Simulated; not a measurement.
# Bi4S6Ge2, a composed functional: a self-consistent calculation at fixed positions

Program: an electronic-structure code (development build), plane waves with its own PAW datasets. The cell is a known structure type with other elements put in, then strained and with its atoms displaced. It was generated, and needn't be a real material.

## Input

Lengths are in Å, energies in eV and positions fractional. Keys for the starting density, mixing and convergence are left out.

```yaml
crystal:
  lattice:
    - [6.207, 3.899068, 0.063646]
    - [6.249748, -3.97027, 0.158028]
    - [-0.119269, 0.084583, -7.107403]
  atoms:
    - { symbol: Bi, position: [0.997539, 0.309888, 0.027656] }
    - { symbol: Bi, position: [0.000846, 0.698613, 0.528899] }
    - { symbol: Bi, position: [0.689155, 0.999987, 0.021407] }
    - { symbol: Bi, position: [0.302124, 0.990015, 0.53089] }
    - { symbol: S, position: [0.319848, 0.682342, 0.68367] }
    - { symbol: S, position: [0.685545, 0.319801, 0.189042] }
    - { symbol: S, position: [0.947208, 0.340211, 0.595918] }
    - { symbol: S, position: [0.045493, 0.66618, 0.095125] }
    - { symbol: S, position: [0.665205, 0.051607, 0.597745] }
    - { symbol: S, position: [0.339283, 0.944935, 0.099153] }
    - { symbol: Ge, position: [0.400515, 0.589062, 0.052112] }
    - { symbol: Ge, position: [0.590697, 0.404949, 0.55452] }
kpoints:
  mp_grid: { grid: [3, 3, 3], shift: [0.0, 0.5, 0.0] }
magnetization:
  spin_polarized: false
scf:
  occupations: { method: fermi_dirac, width: 0.0121 }
  lower_state_search: "off"
hamiltonian:
  pseudopotentials: { kind: paw }
  xc:
    exchange: { pbe: { weight: 1.0, kappa: 0.607, mu: 0.2168 } }
    correlation: pbe
basis:
  ecutwfc: 420
```

## Result

- Free energy: -63505.6309 eV per cell, -5292.1359 eV per atom (its zero depends on the PAW datasets)
- Energy extrapolated to zero smearing: -63505.6295 eV per cell
- Valence electrons: 124
- k-points at the start of the run: 14
- Spin: not polarised

Electrons near each atom are the smooth valence density's integral over a sphere (radii in Å: Bi 1.40, S 1.32, Ge 1.40). The spheres may overlap, only waves up to 11 Å⁻¹ are summed, and the values aren't ionic charges.

| Atom | Electrons |
|---|---|
| Bi 1 | 12.70 |
| Bi 2 | 12.71 |
| Bi 3 | 12.67 |
| Bi 4 | 12.71 |
| S 5 | 5.44 |
| S 6 | 5.38 |
| S 7 | 5.20 |
| S 8 | 5.22 |
| S 9 | 5.21 |
| S 10 | 5.19 |
| Ge 11 | 12.76 |
| Ge 12 | 12.81 |

Long-wave Fourier components of the smooth valence density, as its integral over the cell times exp(-iG·r), in electrons:

| h k l | d, Å | Re | Im |
|---|---|---|---|
| 0 0 1 | 7.103 | 0.02 | 0.97 |
| 0 1 0 | 6.683 | -4.27 | 0.87 |
| 1 0 0 | 6.619 | -3.92 | -0.34 |
| 1 1 0 | 6.225 | 14.2 | 0.62 |
| 0 1 -1 | 4.963 | 0.45 | -4.62 |
| 1 0 1 | 4.846 | 0.40 | 2.97 |
| 1 0 -1 | 4.839 | -0.84 | 3.65 |
| 0 1 1 | 4.776 | -1.63 | -3.21 |
| 1 1 -1 | 4.763 | -1.49 | 0.36 |
| 1 1 1 | 4.604 | -2.16 | 0.73 |
| 1 -1 0 | 3.934 | -22.6 | -0.21 |
| 1 2 0 | 3.687 | -45.1 | -0.80 |
| 2 1 0 | 3.655 | -45.2 | -2.20 |
| 0 0 2 | 3.551 | 50.9 | -42.4 |

This state isn't known to be the ground state.
